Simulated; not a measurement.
# Ru4Y2, r2SCAN: a self-consistent calculation at fixed positions

Program: an electronic-structure code (development build), plane waves with its own PAW datasets. The cell is a known structure type with other elements put in, then strained and with its atoms displaced. It was generated, and needn't be a real material.

## Input

Lengths are in Å, energies in eV and positions fractional. Keys for the starting density, mixing and convergence are left out.

```yaml
crystal:
  lattice:
    - [0.066126, 3.735327, 3.70743]
    - [3.760152, 0.024598, 3.748958]
    - [3.793529, 3.810232, -0.008779]
  atoms:
    - { symbol: Ru, position: [0.639985, 0.613698, 0.619599] }
    - { symbol: Ru, position: [0.105259, 0.642313, 0.626856] }
    - { symbol: Ru, position: [0.601311, 0.643868, 0.127177] }
    - { symbol: Ru, position: [0.644426, 0.115325, 0.631545] }
    - { symbol: "Y", position: [0.000299, 0.016656, 0.978132] }
    - { symbol: "Y", position: [0.249647, 0.239398, 0.250873] }
kpoints:
  mp_grid: { grid: [4, 4, 4], shift: [0.0, 0.5, 0.5] }
magnetization:
  spin_polarized: false
scf:
  occupations: { method: fermi_dirac }
  lower_state_search: "off"
hamiltonian:
  pseudopotentials: { kind: paw }
  xc: r2scan
basis:
  ecutwfc: 500
```

## Result

- Free energy: -31283.9374 eV per cell, -5213.9896 eV per atom (its zero depends on the PAW datasets)
- Energy extrapolated to zero smearing: -31283.8333 eV per cell
- Valence electrons: 86
- k-points at the start of the run: 32
- Spin: not polarised

Electrons near each atom are the smooth valence density's integral over a sphere (radii in Å: Ru 1.40, Y 1.40). The spheres may overlap, only waves up to 11 Å⁻¹ are summed, and the values aren't ionic charges.

| Atom | Electrons |
|---|---|
| Ru 1 | 15.32 |
| Ru 2 | 15.37 |
| Ru 3 | 15.31 |
| Ru 4 | 15.38 |
| Y 5 | 9.01 |
| Y 6 | 9.01 |

Long-wave Fourier components of the smooth valence density, as its integral over the cell times exp(-iG·r), in electrons:

| h k l | d, Å | Re | Im |
|---|---|---|---|
| 0 0 1 | 4.369 | -10.2 | 11.3 |
| 1 1 1 | 4.356 | -11.4 | -9.10 |
| 0 1 0 | 4.318 | -7.70 | 11.2 |
| 1 0 0 | 4.255 | -8.32 | 11.6 |
| 1 0 1 | 3.759 | -5.48 | 0.91 |
| 0 1 1 | 3.743 | 1.13 | -0.13 |
| 1 1 0 | 3.732 | 0.59 | -1.20 |
| 1 1 2 | 2.688 | 8.85 | -0.69 |
| 0 1 -1 | 2.667 | 8.78 | -1.26 |
| 1 2 1 | 2.655 | 8.73 | -1.88 |
| 1 0 -1 | 2.631 | 8.81 | -4.89 |
| 2 1 1 | 2.631 | 8.48 | -0.47 |
| 1 -1 0 | 2.618 | 8.59 | 0.59 |
| 1 0 2 | 2.288 | 14.5 | 13.4 |

This state isn't known to be the ground state.
